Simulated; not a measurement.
# B4As8, a composed functional: a self-consistent calculation at fixed positions

Program: an electronic-structure code (development build), plane waves with its own PAW datasets. The cell is a known structure type with other elements put in, at an estimated volume. It was generated, and needn't be a real material.

## Input

Lengths are in Å, energies in eV and positions fractional. Keys for the starting density, mixing and convergence are left out.

```yaml
crystal:
  lattice:
    - [5.694436, 0.0, 0.0]
    - [0.0, 5.694436, 0.0]
    - [0.0, 0.0, 5.694436]
  atoms:
    - { symbol: B, position: [0.0, 0.0, 0.0] }
    - { symbol: B, position: [0.5, 0.0, 0.5] }
    - { symbol: B, position: [0.5, 0.5, 0.0] }
    - { symbol: B, position: [0.0, 0.5, 0.5] }
    - { symbol: As, position: [0.3842, 0.3842, 0.3842] }
    - { symbol: As, position: [0.1158, 0.6158, 0.8842] }
    - { symbol: As, position: [0.8842, 0.1158, 0.6158] }
    - { symbol: As, position: [0.6158, 0.8842, 0.1158] }
    - { symbol: As, position: [0.6158, 0.6158, 0.6158] }
    - { symbol: As, position: [0.8842, 0.3842, 0.1158] }
    - { symbol: As, position: [0.1158, 0.8842, 0.3842] }
    - { symbol: As, position: [0.3842, 0.1158, 0.8842] }
kpoints:
  mp_grid: { grid: [3, 3, 3], shift: [0.0, 0.0, 0.0] }
magnetization:
  spin_polarized: false
scf:
  occupations: { method: cold, width: 0.0243 }
  lower_state_search: "off"
hamiltonian:
  pseudopotentials: { kind: paw }
  xc: { exchange: { pbe: 0.7, rpw86: 0.3 }, correlation: pbe }
basis:
  ecutwfc: 420
```

## Result

- Free energy: -39544.6904 eV per cell, -3295.3909 eV per atom (its zero depends on the PAW datasets)
- Energy extrapolated to zero smearing: -39544.6897 eV per cell
- Valence electrons: 132
- k-points at the start of the run: 4
- Spin: not polarised

Electrons near each atom are the smooth valence density's integral over a sphere (radii in Å: B 1.15, As 1.40). The spheres may overlap, only waves up to 11 Å⁻¹ are summed, and the values aren't ionic charges.

| Atom | Electrons |
|---|---|
| B 1 | 2.53 |
| B 2 | 2.53 |
| B 3 | 2.53 |
| B 4 | 2.53 |
| As 5 | 14.17 |
| As 6 | 14.17 |
| As 7 | 14.17 |
| As 8 | 14.17 |
| As 9 | 14.17 |
| As 10 | 14.17 |
| As 11 | 14.17 |
| As 12 | 14.17 |

Long-wave Fourier components of the smooth valence density, as its integral over the cell times exp(-iG·r), in electrons:

| h k l | d, Å | Re | Im |
|---|---|---|---|
| 1 1 1 | 3.288 | -29.2 | 0.00 |
| 1 1 -1 | 3.288 | -29.2 | 0.00 |
| 1 -1 1 | 3.288 | -29.2 | 0.00 |
| 1 -1 -1 | 3.288 | -29.2 | 0.00 |
| 0 0 2 | 2.847 | 13.8 | 0.00 |
| 0 2 0 | 2.847 | 13.8 | 0.00 |
| 2 0 0 | 2.847 | 13.8 | 0.00 |
| 0 2 1 | 2.547 | 47.1 | 0.00 |
| 0 2 -1 | 2.547 | -47.1 | 0.00 |
| 1 0 2 | 2.547 | 47.1 | 0.00 |
| 1 0 -2 | 2.547 | -47.1 | 0.00 |
| 2 1 0 | 2.547 | 47.1 | 0.00 |
| 2 -1 0 | 2.547 | -47.1 | 0.00 |
| 1 1 2 | 2.325 | -32.6 | 0.00 |

This state isn't known to be the ground state.
